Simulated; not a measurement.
# LuBr6Zr, PBE: a self-consistent calculation at fixed positions

Program: an electronic-structure code (development build), plane waves with its own PAW datasets. The cell is a known structure type with other elements put in, at an estimated volume. It was generated, and needn't be a real material.

## Input

Lengths are in Å, energies in eV and positions fractional. Keys for the starting density, mixing and convergence are left out.

```yaml
crystal:
  lattice:
    - [0.0, 5.38378, 5.38378]
    - [5.38378, 0.0, 5.38378]
    - [5.38378, 5.38378, 0.0]
  atoms:
    - { symbol: Lu, position: [0.5, 0.5, 0.5] }
    - { symbol: Br, position: [0.24318, 0.24318, 0.75682] }
    - { symbol: Br, position: [0.75682, 0.75682, 0.24318] }
    - { symbol: Br, position: [0.75682, 0.24318, 0.24318] }
    - { symbol: Br, position: [0.24318, 0.75682, 0.75682] }
    - { symbol: Br, position: [0.24318, 0.75682, 0.24318] }
    - { symbol: Br, position: [0.75682, 0.24318, 0.75682] }
    - { symbol: Zr, position: [0.0, 0.0, 0.0] }
kpoints:
  mp_grid: { grid: [3, 3, 3], shift: [0.0, 0.0, 0.0] }
magnetization:
  spin_polarized: false
scf:
  occupations: { method: methfessel_paxton, width: 0.0191 }
  lower_state_search: "off"
hamiltonian:
  pseudopotentials: { kind: paw }
  xc: pbe
basis:
  ecutwfc: 420
```

## Result

- Free energy: -35626.6263 eV per cell, -4453.3283 eV per atom (its zero depends on the PAW datasets)
- Energy extrapolated to zero smearing: -35626.6259 eV per cell
- Valence electrons: 79
- k-points at the start of the run: 4
- Spin: not polarised

Electrons near each atom are the smooth valence density's integral over a sphere (radii in Å: Lu 1.40, Br 1.40, Zr 1.40). The spheres may overlap, only waves up to 11 Å⁻¹ are summed, and the values aren't ionic charges.

| Atom | Electrons |
|---|---|
| Lu 1 | 22.77 |
| Br 2 | 6.15 |
| Br 3 | 6.15 |
| Br 4 | 6.15 |
| Br 5 | 6.15 |
| Br 6 | 6.15 |
| Br 7 | 6.15 |
| Zr 8 | 10.02 |

Long-wave Fourier components of the smooth valence density, as its integral over the cell times exp(-iG·r), in electrons:

| h k l | d, Å | Re | Im |
|---|---|---|---|
| 0 0 1 | 6.217 | -11.0 | 0.00 |
| 0 1 0 | 6.217 | -11.0 | 0.00 |
| 1 0 0 | 6.217 | -11.0 | 0.00 |
| 1 1 1 | 6.217 | -11.0 | 0.00 |
| 0 1 1 | 5.384 | 41.2 | 0.00 |
| 1 0 1 | 5.384 | 41.2 | 0.00 |
| 1 1 0 | 5.384 | 41.2 | 0.00 |
| 0 1 -1 | 3.807 | 18.4 | 0.00 |
| 1 0 -1 | 3.807 | 18.4 | 0.00 |
| 1 1 2 | 3.807 | 18.4 | 0.00 |
| 1 2 1 | 3.807 | 18.4 | 0.00 |
| 1 -1 0 | 3.807 | 18.4 | 0.00 |
| 2 1 1 | 3.807 | 18.4 | 0.00 |
| 0 1 2 | 3.247 | -11.8 | 0.00 |

This state isn't known to be the ground state.
